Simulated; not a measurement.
# NdGa3Cu, r2SCAN: a self-consistent calculation at fixed positions

Program: an electronic-structure code (development build), plane waves with its own PAW datasets. The cell is a crystal's, with a point defect. It was generated, and needn't be a real material.

## Input

Lengths are in Å, energies in eV and positions fractional. Keys for the starting density, mixing and convergence are left out.

```yaml
crystal:
  lattice:
    - [-0.026112, 4.167877, -0.017275]
    - [4.103835, -0.026112, 0.034819]
    - [1.995749, 2.092272, -5.170576]
  atoms:
    - { symbol: Nd, position: [0.566113, 0.573546, 0.899774] }
    - { symbol: Ga, position: [0.194794, 0.204513, 0.607972] }
    - { symbol: Cu, position: [0.997005, 0.985618, 0.037846] }
    - { symbol: Ga, position: [0.773669, 0.33443, 0.374588] }
    - { symbol: Ga, position: [0.327777, 0.827396, 0.349267] }
kpoints:
  mp_grid: { grid: [5, 5, 4], shift: [0.0, 0.0, 0.5] }
magnetization:
  spin_polarized: false
scf:
  occupations: { method: gaussian, width: 0.0297 }
  lower_state_search: standard
hamiltonian:
  pseudopotentials: { kind: paw }
  xc: r2scan
basis:
  ecutwfc: 500
```

## Result

- Free energy: -25346.0839 eV per cell, -5069.2168 eV per atom (its zero depends on the PAW datasets)
- Energy extrapolated to zero smearing: -25346.0750 eV per cell
- Valence electrons: 72
- k-points at the start of the run: 50
- Spin: not polarised

Electrons near each atom are the smooth valence density's integral over a sphere (radii in Å: Nd 1.40, Ga 1.40, Cu 1.40). The spheres may overlap, only waves up to 11 Å⁻¹ are summed, and the values aren't ionic charges.

| Atom | Electrons |
|---|---|
| Nd 1 | 11.55 |
| Ga 2 | 12.61 |
| Cu 3 | 18.82 |
| Ga 4 | 12.27 |
| Ga 5 | 12.30 |

Long-wave Fourier components of the smooth valence density, as its integral over the cell times exp(-iG·r), in electrons:

| h k l | d, Å | Re | Im |
|---|---|---|---|
| 0 0 1 | 5.179 | 1.91 | -7.99 |
| 1 0 1 | 3.877 | 12.3 | 5.44 |
| 1 0 0 | 3.856 | 8.50 | -4.87 |
| 0 1 0 | 3.837 | 10.9 | -4.44 |
| 0 1 1 | 3.793 | 13.4 | 6.47 |
| 1 -1 0 | 2.942 | 12.3 | -3.56 |
| 1 1 1 | 2.906 | 11.3 | -4.52 |
| 1 0 2 | 2.669 | 1.43 | -14.9 |
| 0 1 -1 | 2.664 | 3.27 | 15.1 |
| 1 0 -1 | 2.648 | 4.83 | 8.70 |
| 0 1 2 | 2.620 | 0.47 | -15.8 |
| 0 0 2 | 2.589 | 12.8 | 6.86 |
| 1 -1 1 | 2.578 | 18.3 | 18.4 |
| 1 1 0 | 2.541 | 21.0 | -19.4 |

This state isn't known to be the ground state.
